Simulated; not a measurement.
# ErYAs4Ag2, PBE: a self-consistent calculation at fixed positions

Program: an electronic-structure code (development build), plane waves with its own PAW datasets. The cell is a crystal's, with a point defect. It was generated, and needn't be a real material.

## Input

Lengths are in Å, energies in eV and positions fractional. Keys for the starting density, mixing and convergence are left out.

```yaml
crystal:
  lattice:
    - [3.925865, 0.151796, -0.185583]
    - [0.151796, 3.845244, 0.000894]
    - [-0.471643, 0.002273, 10.626944]
  atoms:
    - { symbol: Er, position: [0.240683, 0.226148, 0.226129] }
    - { symbol: "Y", position: [0.749502, 0.751152, 0.751447] }
    - { symbol: As, position: [0.740168, 0.275709, 0.024289] }
    - { symbol: As, position: [0.180456, 0.751087, 0.012013] }
    - { symbol: As, position: [0.733707, 0.746233, 0.349456] }
    - { symbol: As, position: [0.296864, 0.238029, 0.651544] }
    - { symbol: Ag, position: [0.793602, 0.25713, 0.504782] }
    - { symbol: Ag, position: [0.130588, 0.745402, 0.515875] }
kpoints:
  mp_grid: { grid: [5, 5, 2], shift: [0.0, 0.5, 0.5] }
magnetization:
  spin_polarized: false
scf:
  occupations: { method: fermi_dirac }
  lower_state_search: "off"
hamiltonian:
  pseudopotentials: { kind: paw }
  xc: pbe
basis:
  ecutwfc: 420
```

## Result

- Free energy: -50541.7710 eV per cell, -6317.7214 eV per atom (its zero depends on the PAW datasets)
- Energy extrapolated to zero smearing: -50541.4800 eV per cell
- Valence electrons: 131
- k-points at the start of the run: 25
- Spin: not polarised

Electrons near each atom are the smooth valence density's integral over a sphere (radii in Å: Er 1.40, Y 1.40, As 1.40, Ag 1.40). The spheres may overlap, only waves up to 11 Å⁻¹ are summed, and the values aren't ionic charges.

| Atom | Electrons |
|---|---|
| Er 1 | 20.06 |
| Y 2 | 8.90 |
| As 3 | 14.06 |
| As 4 | 14.05 |
| As 5 | 14.46 |
| As 6 | 14.59 |
| Ag 7 | 18.77 |
| Ag 8 | 18.87 |

Long-wave Fourier components of the smooth valence density, as its integral over the cell times exp(-iG·r), in electrons:

| h k l | d, Å | Re | Im |
|---|---|---|---|
| 0 0 1 | 10.593 | -21.4 | -11.5 |
| 0 0 2 | 5.296 | 23.1 | -15.4 |
| 1 0 0 | 3.905 | 14.6 | -5.10 |
| 0 1 0 | 3.837 | 0.30 | -9.67 |
| 1 0 -1 | 3.778 | -3.85 | -3.31 |
| 0 1 1 | 3.614 | -6.27 | -3.38 |
| 0 1 -1 | 3.600 | 4.94 | -0.92 |
| 1 0 1 | 3.559 | -9.36 | -6.94 |
| 0 0 3 | 3.531 | 7.51 | 6.07 |
| 1 0 -2 | 3.290 | 40.8 | 13.7 |
| 0 1 2 | 3.116 | -28.5 | 7.95 |
| 0 1 -2 | 3.098 | 18.8 | 10.0 |
| 1 0 2 | 3.014 | -6.41 | 11.5 |
| 1 1 0 | 2.850 | 0.79 | 5.85 |

This state isn't known to be the ground state.
